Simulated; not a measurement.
# La2Au2Ga8, PBE: a self-consistent calculation at fixed positions

Program: an electronic-structure code (development build), plane waves with its own PAW datasets. The cell is a known structure type with other elements put in, then strained and with its atoms displaced. It was generated, and needn't be a real material.

## Input

Lengths are in Å, energies in eV and positions fractional. Keys for the starting density, mixing and convergence are left out.

```yaml
crystal:
  lattice:
    - [4.177825, -0.076455, 0.031745]
    - [2.23032, -8.244256, -0.045198]
    - [-0.051987, -0.054073, -7.053388]
  atoms:
    - { symbol: La, position: [0.372364, 0.256233, 0.756076] }
    - { symbol: La, position: [0.599727, 0.742558, 0.254206] }
    - { symbol: Au, position: [0.723181, 0.57734, 0.753936] }
    - { symbol: Au, position: [0.307159, 0.443907, 0.26975] }
    - { symbol: Ga, position: [0.180905, 0.647279, 0.975965] }
    - { symbol: Ga, position: [0.775462, 0.35157, 0.49467] }
    - { symbol: Ga, position: [0.822388, 0.334422, 0.080859] }
    - { symbol: Ga, position: [0.254318, 0.652632, 0.557925] }
    - { symbol: Ga, position: [0.550903, 0.862254, 0.761431] }
    - { symbol: Ga, position: [0.407309, 0.153447, 0.236927] }
    - { symbol: Ga, position: [0.064726, 0.939451, 0.9982] }
    - { symbol: Ga, position: [0.060209, 0.996889, 0.530849] }
kpoints:
  mp_grid: { grid: [5, 3, 3], shift: [0.5, 0.0, 0.0] }
magnetization:
  spin_polarized: false
scf:
  occupations: { method: fermi_dirac }
  lower_state_search: "off"
hamiltonian:
  pseudopotentials: { kind: paw }
  xc: pbe
basis:
  ecutwfc: 420
```

## Result

- Free energy: -69066.0922 eV per cell, -5755.5077 eV per atom (its zero depends on the PAW datasets)
- Energy extrapolated to zero smearing: -69066.0152 eV per cell
- Valence electrons: 164
- k-points at the start of the run: 23
- Spin: not polarised

Electrons near each atom are the smooth valence density's integral over a sphere (radii in Å: La 1.40, Au 1.40, Ga 1.40). The spheres may overlap, only waves up to 11 Å⁻¹ are summed, and the values aren't ionic charges.

| Atom | Electrons |
|---|---|
| La 1 | 8.27 |
| La 2 | 8.31 |
| Au 3 | 18.17 |
| Au 4 | 18.17 |
| Ga 5 | 12.25 |
| Ga 6 | 12.26 |
| Ga 7 | 12.08 |
| Ga 8 | 12.30 |
| Ga 9 | 12.25 |
| Ga 10 | 12.01 |
| Ga 11 | 12.02 |
| Ga 12 | 11.87 |

Long-wave Fourier components of the smooth valence density, as its integral over the cell times exp(-iG·r), in electrons:

| h k l | d, Å | Re | Im |
|---|---|---|---|
| 0 1 0 | 8.201 | -22.4 | 5.62 |
| 0 0 1 | 7.052 | -0.39 | 2.41 |
| 0 1 1 | 5.389 | -22.3 | 8.79 |
| 0 1 -1 | 5.307 | 28.5 | 1.41 |
| 0 2 0 | 4.101 | 5.12 | 4.76 |
| 1 1 0 | 4.081 | 16.5 | -6.72 |
| 1 0 0 | 4.012 | -5.43 | -10.7 |
| 0 2 1 | 3.569 | 3.79 | 4.55 |
| 1 1 -1 | 3.550 | -25.8 | 6.40 |
| 0 0 2 | 3.526 | -4.91 | -10.5 |
| 0 2 -1 | 3.521 | -13.6 | 0.34 |
| 1 0 -1 | 3.516 | 22.9 | -2.62 |
| 1 1 1 | 3.515 | 13.9 | 3.08 |
| 1 0 1 | 3.460 | -11.3 | 1.56 |

This state isn't known to be the ground state.
